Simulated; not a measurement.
# CH4, r2SCAN: a self-consistent calculation at fixed positions

Program: an electronic-structure code (development build), plane waves with its own PAW datasets. The system is an isolated atom, molecule or cluster in a periodic box.

## Input

Lengths are in Å, energies in eV and positions fractional. Keys for the starting density, mixing and convergence are left out.

```yaml
crystal:
  lattice:
    - [10.609405, 0.0, 0.0]
    - [0.0, 10.494757, 0.0]
    - [0.0, 0.0, 10.516319]
  atoms:
    - { symbol: C, position: [0.509556226, 0.50284854, 0.518975601] }
    - { symbol: H, position: [0.578898508, 0.57429823, 0.514169373] }
    - { symbol: H, position: [0.421101492, 0.540837823, 0.549510977] }
    - { symbol: H, position: [0.485389888, 0.464923372, 0.424828928] }
    - { symbol: H, position: [0.532682108, 0.42570177, 0.575171072] }
kpoints:
  mp_grid: { grid: [1, 1, 1], shift: [0.0, 0.0, 0.0] }
magnetization:
  spin_polarized: false
scf:
  occupations: { method: fermi_dirac }
  lower_state_search: "off"
hamiltonian:
  pseudopotentials: { kind: paw }
  xc: r2scan
basis:
  ecutwfc: 500
```

## Result

- Free energy: -316.5611 eV per cell, -63.3122 eV per atom (its zero depends on the PAW datasets)
- Energy extrapolated to zero smearing: -316.5611 eV per cell
- Valence electrons: 8
- k-points at the start of the run: 1
- Spin: not polarised

Electrons near each atom are the smooth valence density's integral over a sphere (radii in Å: C 1.06, H 0.66). The spheres may overlap, only waves up to 11 Å⁻¹ are summed, and the values aren't ionic charges.

| Atom | Electrons |
|---|---|
| C 1 | 4.73 |
| H 2 | 0.92 |
| H 3 | 0.90 |
| H 4 | 0.87 |
| H 5 | 0.95 |

Long-wave Fourier components of the smooth valence density, as its integral over the cell times exp(-iG·r), in electrons:

| h k l | d, Å | Re | Im |
|---|---|---|---|
| 1 0 0 | 10.609 | -7.44 | 0.34 |
| 0 0 1 | 10.516 | -7.41 | 0.83 |
| 0 1 0 | 10.495 | -7.44 | 0.10 |
| 1 0 1 | 7.469 | 6.84 | -1.09 |
| 1 0 -1 | 7.469 | 6.95 | 0.42 |
| 1 1 0 | 7.461 | 6.92 | -0.33 |
| 1 -1 0 | 7.461 | 6.95 | -0.24 |
| 0 1 1 | 7.428 | 6.88 | -0.90 |
| 0 1 -1 | 7.428 | 6.92 | 0.61 |
| 1 1 1 | 6.085 | -6.35 | 1.10 |
| 1 1 -1 | 6.085 | -6.46 | -0.37 |
| 1 -1 1 | 6.085 | -6.43 | 0.83 |
| 1 -1 -1 | 6.085 | -6.48 | -0.43 |
| 2 0 0 | 5.305 | 6.01 | -0.60 |

This state isn't known to be the ground state.
